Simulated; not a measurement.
# Si7GeS8Zr8, PBE: a self-consistent calculation at fixed positions

Program: an electronic-structure code (development build), plane waves with its own PAW datasets. The cell is a crystal's, with a point defect. It was generated, and needn't be a real material.

## Input

Lengths are in Å, energies in eV and positions fractional. Keys for the starting density, mixing and convergence are left out.

```yaml
crystal:
  lattice:
    - [7.064709, -0.042464, 0.018118]
    - [-0.042464, 7.063935, -0.027002]
    - [0.020594, -0.030691, 8.105114]
  atoms:
    - { symbol: Si, position: [0.956883, 0.016539, 0.982396] }
    - { symbol: Si, position: [0.003316, 0.520608, 0.004583] }
    - { symbol: Si, position: [0.495787, 0.990044, 0.993416] }
    - { symbol: Si, position: [0.499553, 0.520348, 0.98571] }
    - { symbol: Si, position: [0.246689, 0.250199, 0.99494] }
    - { symbol: Si, position: [0.233097, 0.748431, 0.016814] }
    - { symbol: Ge, position: [0.753933, 0.28349, 0.998819] }
    - { symbol: Si, position: [0.737505, 0.75326, 0.992629] }
    - { symbol: S, position: [0.010416, 0.249133, 0.614525] }
    - { symbol: S, position: [0.018493, 0.751893, 0.622111] }
    - { symbol: S, position: [0.522742, 0.252874, 0.600328] }
    - { symbol: S, position: [0.497349, 0.745066, 0.623082] }
    - { symbol: S, position: [0.261067, 0.044084, 0.374903] }
    - { symbol: S, position: [0.237401, 0.49394, 0.392156] }
    - { symbol: S, position: [0.748685, 0.996853, 0.377459] }
    - { symbol: S, position: [0.742365, 0.515267, 0.376761] }
    - { symbol: Zr, position: [0.989816, 0.256982, 0.264607] }
    - { symbol: Zr, position: [0.017032, 0.782952, 0.257067] }
    - { symbol: Zr, position: [0.499404, 0.246514, 0.273122] }
    - { symbol: Zr, position: [0.527112, 0.780076, 0.258357] }
    - { symbol: Zr, position: [0.247853, 0.040774, 0.735269] }
    - { symbol: Zr, position: [0.260471, 0.470586, 0.714443] }
    - { symbol: Zr, position: [0.741543, 0.990575, 0.732705] }
    - { symbol: Zr, position: [0.739241, 0.521838, 0.722459] }
kpoints:
  mp_grid: { grid: [3, 3, 3], shift: [0.0, 0.5, 0.0] }
magnetization:
  spin_polarized: false
scf:
  occupations: { method: fermi_dirac }
  lower_state_search: "off"
hamiltonian:
  pseudopotentials: { kind: paw }
  xc: pbe
basis:
  ecutwfc: 420
```

## Result

- Free energy: -49457.7046 eV per cell, -2060.7377 eV per atom (its zero depends on the PAW datasets)
- Energy extrapolated to zero smearing: -49457.5913 eV per cell
- Valence electrons: 186
- k-points at the start of the run: 14
- Spin: not polarised

Electrons near each atom are the smooth valence density's integral over a sphere (radii in Å: Si 1.40, Ge 1.40, S 1.32, Zr 1.40). The spheres may overlap, only waves up to 11 Å⁻¹ are summed, and the values aren't ionic charges.

| Atom | Electrons |
|---|---|
| Si 1 | 3.70 |
| Si 2 | 3.70 |
| Si 3 | 3.67 |
| Si 4 | 3.67 |
| Si 5 | 3.60 |
| Si 6 | 3.69 |
| Ge 7 | 13.38 |
| Si 8 | 3.90 |
| S 9 | 5.55 |
| S 10 | 5.40 |
| S 11 | 5.55 |
| S 12 | 5.50 |
| S 13 | 5.58 |
| S 14 | 5.44 |
| S 15 | 5.60 |
| S 16 | 5.45 |
| Zr 17 | 10.14 |
| Zr 18 | 10.14 |
| Zr 19 | 10.20 |
| Zr 20 | 10.23 |
| Zr 21 | 10.18 |
| Zr 22 | 10.19 |
| Zr 23 | 10.19 |
| Zr 24 | 10.16 |

Long-wave Fourier components of the smooth valence density, as its integral over the cell times exp(-iG·r), in electrons:

| h k l | d, Å | Re | Im |
|---|---|---|---|
| 0 0 1 | 8.105 | -4.75 | -0.10 |
| 1 0 0 | 7.064 | -1.59 | 11.4 |
| 0 1 0 | 7.063 | 0.79 | -12.6 |
| 0 1 -1 | 5.345 | -1.28 | -2.47 |
| 1 0 1 | 5.339 | 2.64 | 9.32 |
| 1 0 -1 | 5.312 | 0.40 | 12.1 |
| 0 1 1 | 5.305 | 0.73 | -9.17 |
| 1 -1 0 | 5.025 | -2.41 | -0.64 |
| 1 1 0 | 4.965 | 2.56 | -1.98 |
| 1 -1 1 | 4.288 | -11.3 | 4.27 |
| 1 -1 -1 | 4.254 | -9.72 | -7.19 |
| 1 1 -1 | 4.237 | 9.97 | -2.20 |
| 1 1 1 | 4.231 | 10.4 | -5.61 |
| 0 0 2 | 4.052 | -32.9 | -2.97 |

This state isn't known to be the ground state.
